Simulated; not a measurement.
# Br8Pa2, PBE: a self-consistent calculation at fixed positions

Program: an electronic-structure code (development build), plane waves with its own PAW datasets. The cell is a known structure type with other elements put in, at an estimated volume. It was generated, and needn't be a real material.

## Input

Lengths are in Å, energies in eV and positions fractional. Keys for the starting density, mixing and convergence are left out.

```yaml
crystal:
  lattice:
    - [-4.389573, 4.389573, 3.920066]
    - [4.389573, -4.389573, 3.920066]
    - [4.389573, 4.389573, -3.920066]
  atoms:
    - { symbol: Br, position: [0.352, 0.795, 0.557] }
    - { symbol: Br, position: [0.795, 0.738, 0.443] }
    - { symbol: Br, position: [0.738, 0.795, 0.943] }
    - { symbol: Br, position: [0.795, 0.352, 0.057] }
    - { symbol: Br, position: [0.648, 0.205, 0.443] }
    - { symbol: Br, position: [0.205, 0.648, 0.943] }
    - { symbol: Br, position: [0.262, 0.205, 0.057] }
    - { symbol: Br, position: [0.205, 0.262, 0.557] }
    - { symbol: Pa, position: [0.125, 0.875, 0.25] }
    - { symbol: Pa, position: [0.875, 0.125, 0.75] }
kpoints:
  mp_grid: { grid: [3, 3, 3], shift: [0.5, 0.5, 0.5] }
magnetization:
  spin_polarized: false
scf:
  occupations: { method: gaussian, width: 0.1026 }
  lower_state_search: "off"
hamiltonian:
  pseudopotentials: { kind: paw }
  xc: pbe
basis:
  ecutwfc: 420
```

## Result

- Free energy: -49574.8910 eV per cell, -4957.4891 eV per atom (its zero depends on the PAW datasets)
- Energy extrapolated to zero smearing: -49574.8048 eV per cell
- Valence electrons: 82
- k-points at the start of the run: 6
- Spin: not polarised

Electrons near each atom are the smooth valence density's integral over a sphere (radii in Å: Br 1.40, Pa 1.40). The spheres may overlap, only waves up to 11 Å⁻¹ are summed, and the values aren't ionic charges.

| Atom | Electrons |
|---|---|
| Br 1 | 6.14 |
| Br 2 | 6.14 |
| Br 3 | 6.14 |
| Br 4 | 6.14 |
| Br 5 | 6.14 |
| Br 6 | 6.14 |
| Br 7 | 6.14 |
| Br 8 | 6.14 |
| Pa 9 | 9.67 |
| Pa 10 | 9.67 |

Long-wave Fourier components of the smooth valence density, as its integral over the cell times exp(-iG·r), in electrons:

| h k l | d, Å | Re | Im |
|---|---|---|---|
| 0 1 0 | 5.848 | 12.1 | 0.00 |
| 0 1 -1 | 5.848 | -12.1 | 0.00 |
| 1 0 0 | 5.848 | 12.1 | 0.00 |
| 1 0 -1 | 5.848 | 12.1 | 0.00 |
| 1 -1 1 | 4.390 | -19.6 | 0.00 |
| 1 -1 -1 | 4.390 | 19.6 | 0.00 |
| 0 1 1 | 3.511 | 0.42 | 0.00 |
| 0 1 -2 | 3.511 | -0.42 | 0.00 |
| 1 0 1 | 3.511 | -0.42 | 0.00 |
| 1 0 -2 | 3.511 | -0.42 | 0.00 |
| 1 -2 0 | 3.511 | -0.42 | 0.00 |
| 1 -2 1 | 3.511 | -0.42 | 0.00 |
| 2 -1 0 | 3.511 | -0.42 | 0.00 |
| 2 -1 -1 | 3.511 | 0.42 | 0.00 |

This state isn't known to be the ground state.
